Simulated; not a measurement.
# Pa, a composed functional: a self-consistent calculation at fixed positions

Program: an electronic-structure code (development build), plane waves with its own PAW datasets. The cell matches entry 2310022 of the Crystallography Open Database, at 1.008 times its volume per atom.

## Input

Lengths are in Å, energies in eV and positions fractional. Keys for the starting density, mixing and convergence are left out.

```yaml
crystal:
  lattice:
    - [-1.967697, 1.967697, 1.623287]
    - [1.967697, -1.967697, 1.623287]
    - [1.967697, 1.967697, -1.623287]
  atoms:
    - { symbol: Pa, position: [0.0, 0.0, 0.0] }
kpoints:
  mp_grid: { grid: [4, 4, 4], shift: [0, 0, 0] }
magnetization:
  spin_polarized: false
scf:
  occupations: { method: fermi_dirac, width: 0.0874 }
hamiltonian:
  pseudopotentials: { kind: paw }
  xc:
    exchange: pbe
    correlation: pbe
    exx: { coeff: 0.203, omega: 0.313 }
basis:
  ecutwfc: 420
```

## Result

The hybrid ran on the mesh above. Its free energy and density were then corrected to a 7×7×6 mesh, by adding the change that a PBE run showed between the two meshes.

- Free energy: -13648.4325 eV per cell, -13648.4325 eV per atom (its zero depends on the PAW datasets)
- Valence electrons: 13
- k-points at the start of the run: 13
- Spin: not polarised

Electrons near each atom are the smooth valence density's integral over a sphere (radii in Å: Pa 1.40). The spheres may overlap, only waves up to 11 Å⁻¹ are summed, and the values aren't ionic charges.

| Atom | Electrons |
|---|---|
| Pa 1 | 9.92 |

Long-wave Fourier components of the smooth valence density, as its integral over the cell times exp(-iG·r), in electrons:

| h k l | d, Å | Re | Im |
|---|---|---|---|
| 0 0 1 | 2.783 | 3.93 | 0.00 |
| 1 -1 0 | 2.783 | 3.93 | 0.00 |
| 0 1 0 | 2.504 | 3.03 | 0.00 |
| 0 1 -1 | 2.504 | 3.02 | 0.00 |
| 1 0 0 | 2.504 | 3.03 | 0.00 |
| 1 0 -1 | 2.504 | 3.02 | 0.00 |
| 1 -1 -1 | 1.968 | 1.42 | 0.00 |
| 1 -1 1 | 1.968 | 1.42 | 0.00 |
| 1 1 -1 | 1.623 | 0.55 | 0.00 |
| 0 1 1 | 1.547 | 0.34 | 0.00 |
| 0 1 -2 | 1.547 | 0.34 | 0.00 |
| 1 0 1 | 1.547 | 0.34 | 0.00 |
| 1 0 -2 | 1.547 | 0.34 | 0.00 |
| 1 -2 0 | 1.547 | 0.33 | 0.00 |

This state isn't known to be the ground state.
